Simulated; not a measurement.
# Ca3I2, r2SCAN: a self-consistent calculation at fixed positions

Program: an electronic-structure code (development build), plane waves with its own PAW datasets. The cell is a stack of two films. It was generated, and needn't be a real material.

## Input

Lengths are in Å, energies in eV and positions fractional. Keys for the starting density, mixing and convergence are left out.

```yaml
crystal:
  lattice:
    - [6.702458, 0.034326, -0.07493]
    - [0.021582, 4.193995, 0.090193]
    - [-0.088759, 0.169923, 7.57897]
  atoms:
    - { symbol: Ca, position: [0.806335, 0.655353, 0.113224] }
    - { symbol: Ca, position: [0.326624, 0.343589, 0.3136] }
    - { symbol: Ca, position: [0.330435, 0.468277, 0.699005] }
    - { symbol: I, position: [0.592445, 0.92787, 0.886756] }
    - { symbol: I, position: [0.097692, 0.975621, 0.524313] }
kpoints:
  mp_grid: { grid: [3, 4, 3], shift: [0.0, 0.0, 0.0] }
magnetization:
  spin_polarized: false
scf:
  occupations: { method: fermi_dirac, width: 0.0833 }
  lower_state_search: "off"
hamiltonian:
  pseudopotentials: { kind: paw }
  xc: r2scan
basis:
  ecutwfc: 500
```

## Result

- Free energy: -20521.8826 eV per cell, -4104.3765 eV per atom (its zero depends on the PAW datasets)
- Energy extrapolated to zero smearing: -20521.8418 eV per cell
- Valence electrons: 64
- k-points at the start of the run: 19
- Spin: not polarised

Electrons near each atom are the smooth valence density's integral over a sphere (radii in Å: Ca 1.40, I 1.40). The spheres may overlap, only waves up to 11 Å⁻¹ are summed, and the values aren't ionic charges.

| Atom | Electrons |
|---|---|
| Ca 1 | 8.55 |
| Ca 2 | 8.46 |
| Ca 3 | 8.53 |
| I 4 | 15.29 |
| I 5 | 15.25 |

Long-wave Fourier components of the smooth valence density, as its integral over the cell times exp(-iG·r), in electrons:

| h k l | d, Å | Re | Im |
|---|---|---|---|
| 0 0 1 | 7.572 | -3.10 | 6.88 |
| 1 0 0 | 6.701 | -5.43 | -7.39 |
| 1 0 -1 | 5.077 | -16.3 | 31.5 |
| 1 0 1 | 4.961 | -14.0 | 15.8 |
| 0 1 0 | 4.191 | 9.41 | 6.12 |
| 0 0 2 | 3.786 | 4.63 | 2.54 |
| 0 1 1 | 3.737 | -6.82 | 17.2 |
| 0 1 -1 | 3.600 | 1.12 | 0.32 |
| 1 1 0 | 3.571 | -8.41 | 6.26 |
| 1 -1 0 | 3.536 | 16.5 | 2.50 |
| 2 0 0 | 3.350 | -3.24 | -6.87 |
| 1 0 -2 | 3.330 | 13.6 | 17.9 |
| 1 -1 -1 | 3.266 | -1.03 | 15.7 |
| 1 0 2 | 3.264 | 9.98 | -10.6 |

This state isn't known to be the ground state.
